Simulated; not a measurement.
# SrB6, r2SCAN: a self-consistent calculation at fixed positions

Program: an electronic-structure code (development build), plane waves with its own PAW datasets. The cell is strained, with displaced atoms. It was generated, and needn't be a real material.

## Input

Lengths are in Å, energies in eV and positions fractional. Keys for the starting density, mixing and convergence are left out.

```yaml
crystal:
  lattice:
    - [4.037591, 0.019829, 0.030256]
    - [0.019829, 4.083244, 0.010382]
    - [0.030256, 0.010382, 4.012545]
  atoms:
    - { symbol: Sr, position: [0.022832, 0.97426, 0.008911] }
    - { symbol: B, position: [0.51149, 0.510106, 0.204837] }
    - { symbol: B, position: [0.500364, 0.516931, 0.810596] }
    - { symbol: B, position: [0.227338, 0.506492, 0.528928] }
    - { symbol: B, position: [0.774747, 0.519705, 0.486374] }
    - { symbol: B, position: [0.516149, 0.217791, 0.504189] }
    - { symbol: B, position: [0.490231, 0.79122, 0.494677] }
kpoints:
  mp_grid: { grid: [5, 5, 5], shift: [0.0, 0.0, 0.0] }
magnetization:
  spin_polarized: false
scf:
  occupations: { method: tetrahedron }
  lower_state_search: "off"
hamiltonian:
  pseudopotentials: { kind: paw }
  xc: r2scan
basis:
  ecutwfc: 500
```

## Result

- Free energy: -4496.4519 eV per cell, -642.3503 eV per atom (its zero depends on the PAW datasets)
- Valence electrons: 28
- k-points at the start of the run: 63
- Spin: not polarised

Electrons near each atom are the smooth valence density's integral over a sphere (radii in Å: Sr 1.40, B 1.15). The spheres may overlap, only waves up to 11 Å⁻¹ are summed, and the values aren't ionic charges.

| Atom | Electrons |
|---|---|
| Sr 1 | 8.12 |
| B 2 | 4.07 |
| B 3 | 3.97 |
| B 4 | 3.93 |
| B 5 | 4.00 |
| B 6 | 3.80 |
| B 7 | 4.03 |

Long-wave Fourier components of the smooth valence density, as its integral over the cell times exp(-iG·r), in electrons:

| h k l | d, Å | Re | Im |
|---|---|---|---|
| 0 1 0 | 4.083 | -1.08 | 1.71 |
| 1 0 0 | 4.037 | -1.34 | -0.67 |
| 0 0 1 | 4.012 | -0.60 | -0.24 |
| 1 1 0 | 2.885 | 6.24 | -0.22 |
| 0 1 1 | 2.869 | 5.58 | 0.23 |
| 1 0 1 | 2.867 | 6.14 | -0.83 |
| 1 -1 0 | 2.857 | 5.76 | -1.20 |
| 0 1 -1 | 2.855 | 5.39 | 0.88 |
| 1 0 -1 | 2.825 | 5.23 | -0.50 |
| 1 1 1 | 2.358 | 4.21 | -0.23 |
| 1 -1 1 | 2.335 | 4.10 | -1.13 |
| 1 1 -1 | 2.326 | 4.78 | 0.17 |
| 1 -1 -1 | 2.320 | 4.77 | -0.64 |
| 0 2 0 | 2.042 | 3.56 | 0.38 |

This state isn't known to be the ground state.
